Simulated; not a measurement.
# O9Ta2Na2Ag3, PBE: a self-consistent calculation at fixed positions

Program: an electronic-structure code (development build), plane waves with its own PAW datasets. The cell is a known structure type with other elements put in, then strained and with its atoms displaced. It was generated, and needn't be a real material.

## Input

Lengths are in Å, energies in eV and positions fractional. Keys for the starting density, mixing and convergence are left out.

```yaml
crystal:
  lattice:
    - [2.789637, 4.829358, -0.041091]
    - [-2.726328, 4.792806, -0.026891]
    - [-2.766975, 1.531394, 7.658317]
  atoms:
    - { symbol: O, position: [0.16736, 0.050137, 0.309746] }
    - { symbol: O, position: [0.772748, 0.847939, 0.318399] }
    - { symbol: O, position: [0.390501, 0.486278, 0.31434] }
    - { symbol: O, position: [0.231816, 0.943088, 0.6739] }
    - { symbol: O, position: [0.64961, 0.16355, 0.679222] }
    - { symbol: O, position: [0.859648, 0.546167, 0.695984] }
    - { symbol: O, position: [0.258818, 0.741482, 0.995041] }
    - { symbol: O, position: [0.998071, 0.260735, 0.983495] }
    - { symbol: O, position: [0.730419, 0.016482, 0.997647] }
    - { symbol: Ta, position: [0.059376, 0.864228, 0.204212] }
    - { symbol: Ta, position: [0.942481, 0.133701, 0.805341] }
    - { symbol: Na, position: [0.215477, 0.593726, 0.60312] }
    - { symbol: Na, position: [0.812256, 0.40069, 0.392715] }
    - { symbol: Ag, position: [0.366096, 0.235918, 0.11873] }
    - { symbol: Ag, position: [0.639258, 0.74017, 0.900873] }
    - { symbol: Ag, position: [0.51788, 0.015466, 0.504985] }
kpoints:
  mp_grid: { grid: [4, 4, 3], shift: [0.5, 0.0, 0.0] }
magnetization:
  spin_polarized: false
scf:
  occupations: { method: fermi_dirac }
  lower_state_search: "off"
hamiltonian:
  pseudopotentials: { kind: paw }
  xc: pbe
basis:
  ecutwfc: 420
```

## Result

- Free energy: -50715.1305 eV per cell, -3169.6957 eV per atom (its zero depends on the PAW datasets)
- Energy extrapolated to zero smearing: -50714.9308 eV per cell
- Valence electrons: 155
- k-points at the start of the run: 24
- Spin: not polarised

Electrons near each atom are the smooth valence density's integral over a sphere (radii in Å: O 0.95, Ta 1.40, Na 1.40, Ag 1.40). The spheres may overlap, only waves up to 11 Å⁻¹ are summed, and the values aren't ionic charges.

| Atom | Electrons |
|---|---|
| O 1 | 5.75 |
| O 2 | 5.72 |
| O 3 | 5.73 |
| O 4 | 5.64 |
| O 5 | 5.77 |
| O 6 | 5.65 |
| O 7 | 5.68 |
| O 8 | 5.76 |
| O 9 | 5.70 |
| Ta 10 | 12.25 |
| Ta 11 | 12.29 |
| Na 12 | 8.48 |
| Na 13 | 8.48 |
| Ag 14 | 18.03 |
| Ag 15 | 18.01 |
| Ag 16 | 18.06 |

Long-wave Fourier components of the smooth valence density, as its integral over the cell times exp(-iG·r), in electrons:

| h k l | d, Å | Re | Im |
|---|---|---|---|
| 0 0 1 | 7.662 | 6.87 | -0.77 |
| 1 1 0 | 4.722 | -12.3 | 0.93 |
| 1 0 0 | 4.699 | -9.78 | 1.98 |
| 0 1 1 | 4.657 | -8.24 | 0.07 |
| 1 0 -1 | 4.457 | 23.8 | -1.78 |
| 1 1 1 | 4.415 | 18.7 | -4.32 |
| 0 1 0 | 4.400 | 25.3 | -1.04 |
| 0 0 2 | 3.831 | 5.26 | 0.44 |
| 1 1 -1 | 3.714 | -12.7 | -5.47 |
| 1 0 1 | 3.669 | -10.6 | 1.84 |
| 0 1 2 | 3.660 | -10.3 | -2.65 |
| 1 0 -2 | 3.343 | 9.23 | -0.28 |
| 0 1 -1 | 3.311 | 8.89 | 2.63 |
| 1 1 2 | 3.300 | 9.05 | 3.36 |

This state isn't known to be the ground state.
